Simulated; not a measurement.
# DyF2, r2SCAN +U with spin-orbit coupling: a self-consistent calculation at fixed positions

Program: an electronic-structure code (development build), plane waves with its own PAW datasets. The cell is a known structure type with other elements put in, at an estimated volume, with no exact symmetry. It was generated, and needn't be a real material.

## Input

Lengths are in Å, energies in eV and positions fractional. Keys for the starting density, mixing and convergence are left out.

```yaml
crystal:
  lattice:
    - [0.0, 2.90899868, 2.90899868]
    - [2.90899868, 0.0, 2.90899868]
    - [2.90899868, 2.90899868, 0.0]
  atoms:
    - { symbol: Dy, position: [0.977697664, 0.011981786, 0.023744781] }
    - { symbol: F, position: [0.249563309, 0.244145977, 0.263971079] }
    - { symbol: F, position: [0.748815851, 0.740879424, 0.759517237] }
kpoints:
  mp_grid: { grid: [5, 5, 5], shift: [0.0, 0.0, 0.0] }
magnetization:
  noncollinear: true
  spin_orbit: true
scf:
  occupations: { method: fermi_dirac }
hamiltonian:
  pseudopotentials: { kind: paw_fr }
  xc: r2scan
  hubbard:
    projectors: all-electron-ortho-atomic
    sites: [{ species: Dy, l: f, u: 6.81, j: 0.77 }]
basis:
  ecutwfc: 500
```

## Result

- Free energy: -12218.8762 eV per cell, -4072.9587 eV per atom (its zero depends on the PAW datasets)
- Energy extrapolated to zero smearing: -12218.8743 eV per cell
- Valence electrons: 34
- k-points at the start of the run: 63
- Spin: spinor wavefunctions, with every site's spin moment under 0.01 μB

Electrons near each atom are the smooth valence density's integral over a sphere (radii in Å: Dy 1.40, F 0.96). The spheres may overlap, only waves up to 11 Å⁻¹ are summed, and the values aren't ionic charges.

| Atom | Electrons |
|---|---|
| Dy 1 | 17.87 |
| F 2 | 6.73 |
| F 3 | 6.73 |

Eigenvalues of the Hubbard occupation matrices (spin and orbital together):

- Dy 1 4f: 0.00 0.00 0.00 0.00 0.99 0.99 1.00 1.00 1.00 1.00 1.00 1.00 1.00 1.00

Long-wave Fourier components of the smooth valence density, as its integral over the cell times exp(-iG·r), in electrons:

| h k l | d, Å | Re | Im |
|---|---|---|---|
| 0 0 1 | 3.359 | 13.5 | -2.04 |
| 0 1 0 | 3.359 | 13.7 | -1.04 |
| 1 0 0 | 3.359 | 13.7 | 1.92 |
| 1 1 1 | 3.359 | 14.1 | -1.17 |
| 0 1 1 | 2.909 | 1.35 | -2.52 |
| 1 0 1 | 2.909 | 1.69 | 0.64 |
| 1 1 0 | 2.909 | 1.65 | 0.25 |
| 0 1 -1 | 2.057 | 17.4 | 1.68 |
| 1 0 -1 | 2.057 | 17.0 | 3.26 |
| 1 1 2 | 2.057 | 17.2 | -2.91 |
| 1 2 1 | 2.057 | 17.3 | -1.24 |
| 1 -1 0 | 2.057 | 17.2 | 1.61 |
| 2 1 1 | 2.057 | 17.4 | 0.37 |
| 0 1 2 | 1.754 | 7.14 | -2.72 |

A later search on this cell and these settings reached a state 1723 meV per atom lower, so the state above isn't the ground state. An open f shell has many self-consistent states, and a run often ends in a higher one.
